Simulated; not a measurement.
# NbNaI6, PBE: a self-consistent calculation at fixed positions

Program: an electronic-structure code (development build), plane waves with its own PAW datasets. The cell is a known structure type with other elements put in, then strained and with its atoms displaced. It was generated, and needn't be a real material.

## Input

Lengths are in Å, energies in eV and positions fractional. Keys for the starting density, mixing and convergence are left out.

```yaml
crystal:
  lattice:
    - [-0.11127, 7.928645, 0.117422]
    - [7.885598, -0.11127, -0.078877]
    - [3.947337, 3.819109, -6.007348]
  atoms:
    - { symbol: Nb, position: [0.002481, 0.005652, 0.988961] }
    - { symbol: Na, position: [0.499454, 0.500558, 0.993025] }
    - { symbol: I, position: [0.234701, 0.233781, 0.004298] }
    - { symbol: I, position: [0.250057, 0.753655, 0.999575] }
    - { symbol: I, position: [0.75047, 0.764362, 0.99667] }
    - { symbol: I, position: [0.761528, 0.229713, 0.005723] }
    - { symbol: I, position: [0.211537, 0.218408, 0.563531] }
    - { symbol: I, position: [0.790208, 0.790814, 0.419851] }
kpoints:
  mp_grid: { grid: [3, 3, 3], shift: [0.0, 0.0, 0.0] }
magnetization:
  spin_polarized: false
scf:
  occupations: { method: fermi_dirac }
  lower_state_search: "off"
hamiltonian:
  pseudopotentials: { kind: paw }
  xc: pbe
basis:
  ecutwfc: 420
```

## Result

- Free energy: -51119.5750 eV per cell, -6389.9469 eV per atom (its zero depends on the PAW datasets)
- Energy extrapolated to zero smearing: -51119.5549 eV per cell
- Valence electrons: 124
- k-points at the start of the run: 14
- Spin: not polarised

Electrons near each atom are the smooth valence density's integral over a sphere (radii in Å: Nb 1.40, Na 1.40, I 1.40). The spheres may overlap, only waves up to 11 Å⁻¹ are summed, and the values aren't ionic charges.

| Atom | Electrons |
|---|---|
| Nb 1 | 11.37 |
| Na 2 | 8.32 |
| I 3 | 15.19 |
| I 4 | 15.14 |
| I 5 | 15.17 |
| I 6 | 15.18 |
| I 7 | 15.17 |
| I 8 | 15.17 |

Long-wave Fourier components of the smooth valence density, as its integral over the cell times exp(-iG·r), in electrons:

| h k l | d, Å | Re | Im |
|---|---|---|---|
| 1 0 0 | 6.711 | 12.9 | -0.21 |
| 0 1 1 | 6.655 | 13.4 | 0.29 |
| 0 1 0 | 6.538 | 14.7 | -0.33 |
| 1 0 1 | 6.533 | 11.3 | 0.37 |
| 0 0 1 | 6.024 | 50.9 | -0.86 |
| 1 -1 0 | 5.667 | 47.1 | 4.67 |
| 1 1 1 | 5.512 | 46.8 | -0.39 |
| 1 -1 -1 | 4.201 | -6.33 | 2.92 |
| 1 1 0 | 4.080 | -5.98 | -0.58 |
| 1 -1 1 | 4.058 | -6.44 | 3.00 |
| 1 1 2 | 4.053 | -6.60 | -1.79 |
| 2 0 1 | 3.962 | -8.71 | 1.72 |
| 0 2 1 | 3.941 | -8.33 | -2.29 |
| 1 0 -1 | 3.625 | -12.1 | 0.54 |

This state isn't known to be the ground state.
